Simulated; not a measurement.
# Ba2YBr6Re, PBE: a self-consistent calculation at fixed positions

Program: an electronic-structure code (development build), plane waves with its own PAW datasets. The cell is a known structure type with other elements put in, at an estimated volume. It was generated, and needn't be a real material.

## Input

Lengths are in Å, energies in eV and positions fractional. Keys for the starting density, mixing and convergence are left out.

```yaml
crystal:
  lattice:
    - [0.0, 5.133527, 5.133527]
    - [5.133527, 0.0, 5.133527]
    - [5.133527, 5.133527, 0.0]
  atoms:
    - { symbol: Ba, position: [0.25, 0.25, 0.25] }
    - { symbol: Ba, position: [0.75, 0.75, 0.75] }
    - { symbol: "Y", position: [0.5, 0.5, 0.5] }
    - { symbol: Br, position: [0.75, 0.25, 0.25] }
    - { symbol: Br, position: [0.25, 0.75, 0.25] }
    - { symbol: Br, position: [0.25, 0.75, 0.75] }
    - { symbol: Br, position: [0.75, 0.25, 0.75] }
    - { symbol: Br, position: [0.25, 0.25, 0.75] }
    - { symbol: Br, position: [0.75, 0.75, 0.25] }
    - { symbol: Re, position: [0.0, 0.0, 0.0] }
kpoints:
  mp_grid: { grid: [3, 3, 3], shift: [0.0, 0.0, 0.0] }
magnetization:
  spin_polarized: false
scf:
  occupations: { method: fermi_dirac, width: 0.0351 }
  lower_state_search: "off"
hamiltonian:
  pseudopotentials: { kind: paw }
  xc: pbe
basis:
  ecutwfc: 420
```

## Result

- Free energy: -43322.1163 eV per cell, -4332.2116 eV per atom (its zero depends on the PAW datasets)
- Energy extrapolated to zero smearing: -43322.0862 eV per cell
- Valence electrons: 88
- k-points at the start of the run: 4
- Spin: not polarised

Electrons near each atom are the smooth valence density's integral over a sphere (radii in Å: Ba 1.40, Y 1.40, Br 1.40, Re 1.40). The spheres may overlap, only waves up to 11 Å⁻¹ are summed, and the values aren't ionic charges.

| Atom | Electrons |
|---|---|
| Ba 1 | 7.33 |
| Ba 2 | 7.33 |
| Y 3 | 9.41 |
| Br 4 | 6.27 |
| Br 5 | 6.27 |
| Br 6 | 6.27 |
| Br 7 | 6.27 |
| Br 8 | 6.27 |
| Br 9 | 6.27 |
| Re 10 | 13.75 |

Long-wave Fourier components of the smooth valence density, as its integral over the cell times exp(-iG·r), in electrons:

| h k l | d, Å | Re | Im |
|---|---|---|---|
| 0 0 1 | 5.928 | 3.97 | 0.00 |
| 0 1 0 | 5.928 | 3.97 | 0.00 |
| 1 0 0 | 5.928 | 3.97 | 0.00 |
| 1 1 1 | 5.928 | 3.97 | 0.00 |
| 0 1 1 | 5.133 | 17.7 | 0.00 |
| 1 0 1 | 5.133 | 17.7 | 0.00 |
| 1 1 0 | 5.133 | 17.7 | 0.00 |
| 0 1 -1 | 3.630 | 17.8 | 0.00 |
| 1 0 -1 | 3.630 | 17.8 | 0.00 |
| 1 1 2 | 3.630 | 17.8 | 0.00 |
| 1 -1 0 | 3.630 | 17.8 | 0.00 |
| 1 2 1 | 3.630 | 17.8 | 0.00 |
| 2 1 1 | 3.630 | 17.8 | 0.00 |
| 0 1 2 | 3.096 | 3.12 | 0.00 |

This state isn't known to be the ground state.
